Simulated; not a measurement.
# Sr2InVSe6, PBEsol: a self-consistent calculation at fixed positions

Program: an electronic-structure code (development build), plane waves with its own PAW datasets. The cell is a known structure type with other elements put in, then strained and with its atoms displaced. It was generated, and needn't be a real material.

## Input

Lengths are in Å, energies in eV and positions fractional. Keys for the starting density, mixing and convergence are left out.

```yaml
crystal:
  lattice:
    - [-3.420151, 3.633065, 4.883541]
    - [3.482919, -3.260067, 4.674708]
    - [3.25823, 3.098134, -4.619661]
  atoms:
    - { symbol: Sr, position: [0.270118, 0.749295, 0.508975] }
    - { symbol: Sr, position: [0.744261, 0.252123, 0.492188] }
    - { symbol: In, position: [0.016652, 0.002239, 0.002384] }
    - { symbol: V, position: [0.518552, 0.510754, 0.035754] }
    - { symbol: Se, position: [0.248044, 0.310445, 0.049542] }
    - { symbol: Se, position: [0.742599, 0.700364, 0.952853] }
    - { symbol: Se, position: [0.208543, 0.219978, 0.480772] }
    - { symbol: Se, position: [0.277385, 0.781463, 0.975288] }
    - { symbol: Se, position: [0.80163, 0.778442, 0.48366] }
    - { symbol: Se, position: [0.722611, 0.236215, 0.01468] }
kpoints:
  mp_grid: { grid: [3, 3, 4], shift: [0.5, 0.0, 0.5] }
magnetization:
  spin_polarized: false
scf:
  occupations: { method: gaussian, width: 0.0184 }
  lower_state_search: "off"
hamiltonian:
  pseudopotentials: { kind: paw }
  xc: pbesol
basis:
  ecutwfc: 420
```

## Result

- Free energy: -47946.5597 eV per cell, -4794.6560 eV per atom (its zero depends on the PAW datasets)
- Energy extrapolated to zero smearing: -47946.5597 eV per cell
- Valence electrons: 142
- k-points at the start of the run: 18
- Spin: not polarised

Electrons near each atom are the smooth valence density's integral over a sphere (radii in Å: Sr 1.40, In 1.40, V 1.40, Se 1.40). The spheres may overlap, only waves up to 11 Å⁻¹ are summed, and the values aren't ionic charges.

| Atom | Electrons |
|---|---|
| Sr 1 | 8.05 |
| Sr 2 | 8.02 |
| In 3 | 12.17 |
| V 4 | 12.69 |
| Se 5 | 15.28 |
| Se 6 | 15.21 |
| Se 7 | 15.31 |
| Se 8 | 15.26 |
| Se 9 | 15.37 |
| Se 10 | 15.21 |

Long-wave Fourier components of the smooth valence density, as its integral over the cell times exp(-iG·r), in electrons:

| h k l | d, Å | Re | Im |
|---|---|---|---|
| 1 0 0 | 5.703 | 1.19 | -0.10 |
| 0 1 0 | 5.547 | -0.93 | 0.74 |
| 1 0 -1 | 5.456 | -8.02 | -0.39 |
| 0 1 -1 | 5.295 | 1.99 | -1.69 |
| 1 -1 0 | 4.874 | 32.5 | -1.77 |
| 1 1 -1 | 4.768 | 28.1 | -5.50 |
| 0 0 1 | 4.641 | 32.2 | -4.79 |
| 2 0 -1 | 3.486 | 3.56 | -6.96 |
| 1 1 0 | 3.442 | 7.18 | -3.85 |
| 1 -1 -1 | 3.367 | -0.06 | 4.78 |
| 1 -1 1 | 3.355 | 3.94 | -6.29 |
| 0 2 -1 | 3.335 | 6.31 | 2.82 |
| 1 1 -2 | 3.220 | 3.37 | 3.76 |
| 2 -1 0 | 2.972 | 20.2 | 0.15 |

This state isn't known to be the ground state.
